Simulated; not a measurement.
# Rb2Br6Mn2, PBE: a self-consistent calculation at fixed positions

Program: an electronic-structure code (development build), plane waves with its own PAW datasets. The cell is a slab in vacuum. It was generated, and needn't be a real material.

## Input

Lengths are in Å, energies in eV and positions fractional. Keys for the starting density, mixing and convergence are left out.

```yaml
crystal:
  lattice:
    - [6.436437, 0.0, 0.0]
    - [-0.124072, -7.476246, 0.0]
    - [0.0, 0.0, 15.299933]
  atoms:
    - { symbol: Rb, position: [0.667225, 0.75681, 0.3342] }
    - { symbol: Rb, position: [0.242025, 0.772938, 0.067858] }
    - { symbol: Br, position: [0.209966, 0.491538, 0.283572] }
    - { symbol: Br, position: [0.749526, 0.440088, 0.150842] }
    - { symbol: Br, position: [0.204838, 0.253608, 0.076921] }
    - { symbol: Br, position: [0.766558, 0.018277, 0.147208] }
    - { symbol: Br, position: [0.180474, 0.962508, 0.272489] }
    - { symbol: Br, position: [0.70056, 0.221295, 0.347834] }
    - { symbol: Mn, position: [0.001234, 0.239047, 0.206837] }
    - { symbol: Mn, position: [0.438546, 0.232664, 0.207758] }
kpoints:
  mp_grid: { grid: [3, 3, 1], shift: [0.0, 0.0, 0.0] }
magnetization:
  spin_polarized: false
scf:
  occupations: { method: fermi_dirac }
  lower_state_search: "off"
hamiltonian:
  pseudopotentials: { kind: paw }
  xc: pbe
basis:
  ecutwfc: 420
```

## Result

- Free energy: -31037.8245 eV per cell, -3103.7824 eV per atom (its zero depends on the PAW datasets)
- Energy extrapolated to zero smearing: -31037.6329 eV per cell
- Valence electrons: 90
- k-points at the start of the run: 5
- Spin: not polarised

Electrons near each atom are the smooth valence density's integral over a sphere (radii in Å: Rb 1.40, Br 1.40, Mn 1.40). The spheres may overlap, only waves up to 11 Å⁻¹ are summed, and the values aren't ionic charges.

| Atom | Electrons |
|---|---|
| Rb 1 | 7.43 |
| Rb 2 | 7.42 |
| Br 3 | 6.07 |
| Br 4 | 6.14 |
| Br 5 | 6.15 |
| Br 6 | 6.13 |
| Br 7 | 6.08 |
| Br 8 | 6.03 |
| Mn 9 | 14.52 |
| Mn 10 | 14.07 |

Long-wave Fourier components of the smooth valence density, as its integral over the cell times exp(-iG·r), in electrons:

| h k l | d, Å | Re | Im |
|---|---|---|---|
| 0 0 1 | 15.300 | 19.0 | -72.6 |
| 0 0 2 | 7.650 | -36.6 | -20.2 |
| 0 1 0 | 7.476 | 5.10 | -27.0 |
| 0 1 1 | 6.717 | -24.3 | -12.0 |
| 0 1 -1 | 6.717 | 27.2 | -3.98 |
| 1 0 0 | 6.436 | 2.16 | -5.46 |
| 1 0 1 | 5.932 | 2.39 | -11.6 |
| 1 0 -1 | 5.932 | 6.64 | -8.40 |
| 0 1 2 | 5.347 | -18.0 | 20.0 |
| 0 1 -2 | 5.347 | 14.2 | 23.5 |
| 0 0 3 | 5.100 | -9.15 | 10.4 |
| 1 0 2 | 4.925 | -8.72 | -6.75 |
| 1 0 -2 | 4.925 | 6.74 | 4.57 |
| 1 -1 0 | 4.918 | 1.54 | 3.81 |

This state isn't known to be the ground state.
